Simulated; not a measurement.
# S8Mo6Yb, r2SCAN: a self-consistent calculation at fixed positions

Program: an electronic-structure code (development build), plane waves with its own PAW datasets. The cell is strained, with displaced atoms. It was generated, and needn't be a real material.

## Input

Lengths are in Å, energies in eV and positions fractional. Keys for the starting density, mixing and convergence are left out.

```yaml
crystal:
  lattice:
    - [6.589656, 0.204071, -0.011483]
    - [0.27605, 6.807673, -0.080488]
    - [0.062715, -0.004582, 6.473338]
  atoms:
    - { symbol: S, position: [0.282262, 0.228583, 0.259843] }
    - { symbol: S, position: [0.770434, 0.780566, 0.756992] }
    - { symbol: S, position: [0.371323, 0.146585, 0.765375] }
    - { symbol: S, position: [0.73291, 0.325474, 0.123646] }
    - { symbol: S, position: [0.112496, 0.737651, 0.421899] }
    - { symbol: S, position: [0.587701, 0.885096, 0.221532] }
    - { symbol: S, position: [0.243541, 0.605076, 0.891767] }
    - { symbol: S, position: [0.878731, 0.233126, 0.656929] }
    - { symbol: Mo, position: [0.197085, 0.429653, 0.525054] }
    - { symbol: Mo, position: [0.56159, 0.177833, 0.452182] }
    - { symbol: Mo, position: [0.476115, 0.544403, 0.247328] }
    - { symbol: Mo, position: [0.816809, 0.601195, 0.41416] }
    - { symbol: Mo, position: [0.412685, 0.798966, 0.590752] }
    - { symbol: Mo, position: [0.58835, 0.401325, 0.738517] }
    - { symbol: Yb, position: [0.038796, 0.997671, 0.018293] }
kpoints:
  mp_grid: { grid: [3, 3, 3], shift: [0.5, 0.5, 0.5] }
magnetization:
  spin_polarized: false
scf:
  occupations: { method: fermi_dirac, width: 0.0305 }
  lower_state_search: standard
hamiltonian:
  pseudopotentials: { kind: paw }
  xc: r2scan
basis:
  ecutwfc: 500
```

## Result

- Free energy: -50865.8886 eV per cell, -3391.0592 eV per atom (its zero depends on the PAW datasets)
- Energy extrapolated to zero smearing: -50865.8746 eV per cell
- Valence electrons: 156
- k-points at the start of the run: 14
- Spin: not polarised

Electrons near each atom are the smooth valence density's integral over a sphere (radii in Å: S 1.32, Mo 1.40, Yb 1.40). The spheres may overlap, only waves up to 11 Å⁻¹ are summed, and the values aren't ionic charges.

| Atom | Electrons |
|---|---|
| S 1 | 5.77 |
| S 2 | 5.30 |
| S 3 | 5.57 |
| S 4 | 5.49 |
| S 5 | 5.84 |
| S 6 | 5.39 |
| S 7 | 5.30 |
| S 8 | 5.55 |
| Mo 9 | 12.97 |
| Mo 10 | 13.07 |
| Mo 11 | 12.80 |
| Mo 12 | 12.74 |
| Mo 13 | 12.58 |
| Mo 14 | 12.92 |
| Yb 15 | 21.92 |

Long-wave Fourier components of the smooth valence density, as the integral over the cell of the density times exp(-iG·r), in electrons:

| h k l | d, Å | Re | Im |
|---|---|---|---|
| 0 1 0 | 6.796 | -9.57 | -2.85 |
| 1 0 0 | 6.576 | -15.0 | -3.51 |
| 0 0 1 | 6.473 | -21.7 | -2.29 |
| 1 1 0 | 4.904 | 21.4 | 1.65 |
| 0 1 -1 | 4.717 | 23.3 | -3.04 |
| 0 1 1 | 4.657 | 30.5 | 1.14 |
| 1 0 1 | 4.633 | 25.8 | -2.51 |
| 1 0 -1 | 4.593 | 22.3 | -0.89 |
| 1 -1 0 | 4.565 | 16.3 | -10.3 |
| 1 1 -1 | 3.914 | 29.0 | -11.4 |
| 1 1 1 | 3.904 | 30.0 | -5.27 |
| 1 -1 1 | 3.757 | 25.9 | -10.6 |
| 1 -1 -1 | 3.705 | 26.8 | 4.99 |
| 0 2 0 | 3.398 | 9.58 | -0.49 |

This state isn't known to be the ground state.
